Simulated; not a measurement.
# Sn2Yb2Pt4, r2SCAN: a self-consistent calculation at fixed positions

Program: an electronic-structure code (development build), plane waves with its own PAW datasets. The cell is a known structure type with other elements put in, then strained and with its atoms displaced. It was generated, and needn't be a real material.

## Input

Lengths are in Å, energies in eV and positions fractional. Keys for the starting density, mixing and convergence are left out.

```yaml
crystal:
  lattice:
    - [2.212874, 3.850154, 0.005714]
    - [-2.175906, 3.82881, -0.003769]
    - [0.018846, 0.002231, 8.723271]
  atoms:
    - { symbol: Sn, position: [0.062534, 0.93077, 0.970047] }
    - { symbol: Sn, position: [0.989088, 0.023204, 0.49041] }
    - { symbol: Yb, position: [0.355665, 0.302288, 0.250236] }
    - { symbol: Yb, position: [0.6381, 0.655498, 0.769344] }
    - { symbol: Pt, position: [0.28852, 0.351033, 0.606565] }
    - { symbol: Pt, position: [0.637409, 0.670877, 0.096834] }
    - { symbol: Pt, position: [0.427725, 0.25578, 0.960421] }
    - { symbol: Pt, position: [0.716605, 0.641858, 0.451381] }
kpoints:
  mp_grid: { grid: [5, 5, 2], shift: [0.5, 0.0, 0.0] }
magnetization:
  spin_polarized: false
scf:
  occupations: { method: gaussian, width: 0.1558 }
  lower_state_search: standard
hamiltonian:
  pseudopotentials: { kind: paw }
  xc: r2scan
basis:
  ecutwfc: 500
```

## Result

- Free energy: -89840.1233 eV per cell, -11230.0154 eV per atom (its zero depends on the PAW datasets)
- Energy extrapolated to zero smearing: -89840.0777 eV per cell
- Valence electrons: 148
- k-points at the start of the run: 26
- Spin: not polarised

Electrons near each atom are the smooth valence density's integral over a sphere (radii in Å: Sn 1.40, Yb 1.40, Pt 1.40). The spheres may overlap, only waves up to 11 Å⁻¹ are summed, and the values aren't ionic charges.

| Atom | Electrons |
|---|---|
| Sn 1 | 12.77 |
| Sn 2 | 12.68 |
| Yb 3 | 22.28 |
| Yb 4 | 22.29 |
| Pt 5 | 17.22 |
| Pt 6 | 17.36 |
| Pt 7 | 17.55 |
| Pt 8 | 17.39 |

Long-wave Fourier components of the smooth valence density, as its integral over the cell times exp(-iG·r), in electrons:

| h k l | d, Å | Re | Im |
|---|---|---|---|
| 0 0 1 | 8.723 | 3.39 | 1.38 |
| 0 0 2 | 4.362 | 13.5 | -2.23 |
| 1 1 0 | 3.839 | -22.5 | -3.07 |
| 1 0 0 | 3.826 | -31.1 | 0.78 |
| 0 1 0 | 3.794 | -20.7 | -1.41 |
| 1 1 1 | 3.515 | 18.2 | 7.05 |
| 1 1 -1 | 3.513 | -9.23 | -2.71 |
| 1 0 1 | 3.509 | -24.0 | -0.68 |
| 1 0 -1 | 3.499 | -5.82 | -3.47 |
| 0 1 -1 | 3.484 | 19.9 | 4.65 |
| 0 1 1 | 3.475 | -8.23 | 0.46 |
| 0 0 3 | 2.908 | -3.65 | 2.01 |
| 1 1 2 | 2.883 | 18.5 | 8.50 |
| 1 0 2 | 2.882 | 13.5 | 7.51 |

This state isn't known to be the ground state.
